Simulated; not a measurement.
# GdB2Rh3, PBE: a self-consistent calculation at fixed positions

Program: an electronic-structure code (development build), plane waves with its own PAW datasets. The cell is a known structure type with other elements put in, then strained and with its atoms displaced. It was generated, and needn't be a real material.

## Input

Lengths are in Å, energies in eV and positions fractional. Keys for the starting density, mixing and convergence are left out.

```yaml
crystal:
  lattice:
    - [5.530496, -0.018301, -0.048462]
    - [-2.781097, 4.85285, 0.053979]
    - [-0.026679, 0.01891, 3.057857]
  atoms:
    - { symbol: Gd, position: [0.015632, 0.996931, 0.995129] }
    - { symbol: B, position: [0.321022, 0.656022, 0.989478] }
    - { symbol: B, position: [0.666556, 0.340047, 0.985364] }
    - { symbol: Rh, position: [0.510489, 0.002118, 0.510516] }
    - { symbol: Rh, position: [0.5043, 0.502216, 0.500098] }
    - { symbol: Rh, position: [0.00815, 0.512659, 0.513289] }
kpoints:
  mp_grid: { grid: [4, 4, 6], shift: [0.0, 0.5, 0.5] }
magnetization:
  spin_polarized: false
scf:
  occupations: { method: fermi_dirac }
  lower_state_search: "off"
hamiltonian:
  pseudopotentials: { kind: paw }
  xc: pbe
basis:
  ecutwfc: 420
```

## Result

- Free energy: -28849.7148 eV per cell, -4808.2858 eV per atom (its zero depends on the PAW datasets)
- Energy extrapolated to zero smearing: -28849.2762 eV per cell
- Valence electrons: 75
- k-points at the start of the run: 48
- Spin: not polarised

Electrons near each atom are the smooth valence density's integral over a sphere (radii in Å: Gd 1.40, B 1.15, Rh 1.40). The spheres may overlap, only waves up to 11 Å⁻¹ are summed, and the values aren't ionic charges.

| Atom | Electrons |
|---|---|
| Gd 1 | 15.92 |
| B 2 | 2.99 |
| B 3 | 2.95 |
| Rh 4 | 16.48 |
| Rh 5 | 16.56 |
| Rh 6 | 16.61 |

Long-wave Fourier components of the smooth valence density, as its integral over the cell times exp(-iG·r), in electrons:

| h k l | d, Å | Re | Im |
|---|---|---|---|
| 0 1 0 | 4.843 | -2.23 | 1.38 |
| 1 -1 0 | 4.816 | -2.08 | -1.57 |
| 1 0 0 | 4.789 | -1.97 | -0.89 |
| 0 0 1 | 3.057 | -19.1 | 2.23 |
| 1 -2 0 | 2.796 | 1.90 | 0.15 |
| 1 1 0 | 2.781 | 2.09 | 1.07 |
| 2 -1 0 | 2.765 | 1.70 | -2.45 |
| 1 -1 -1 | 2.606 | 17.4 | 0.02 |
| 0 1 1 | 2.600 | 17.3 | -0.57 |
| 1 0 -1 | 2.588 | 17.4 | -1.67 |
| 0 1 -1 | 2.571 | 17.2 | -0.58 |
| 1 0 1 | 2.567 | 17.3 | -0.96 |
| 1 -1 1 | 2.557 | 17.2 | -2.37 |
| 0 2 0 | 2.422 | 33.5 | -1.53 |

This state isn't known to be the ground state.
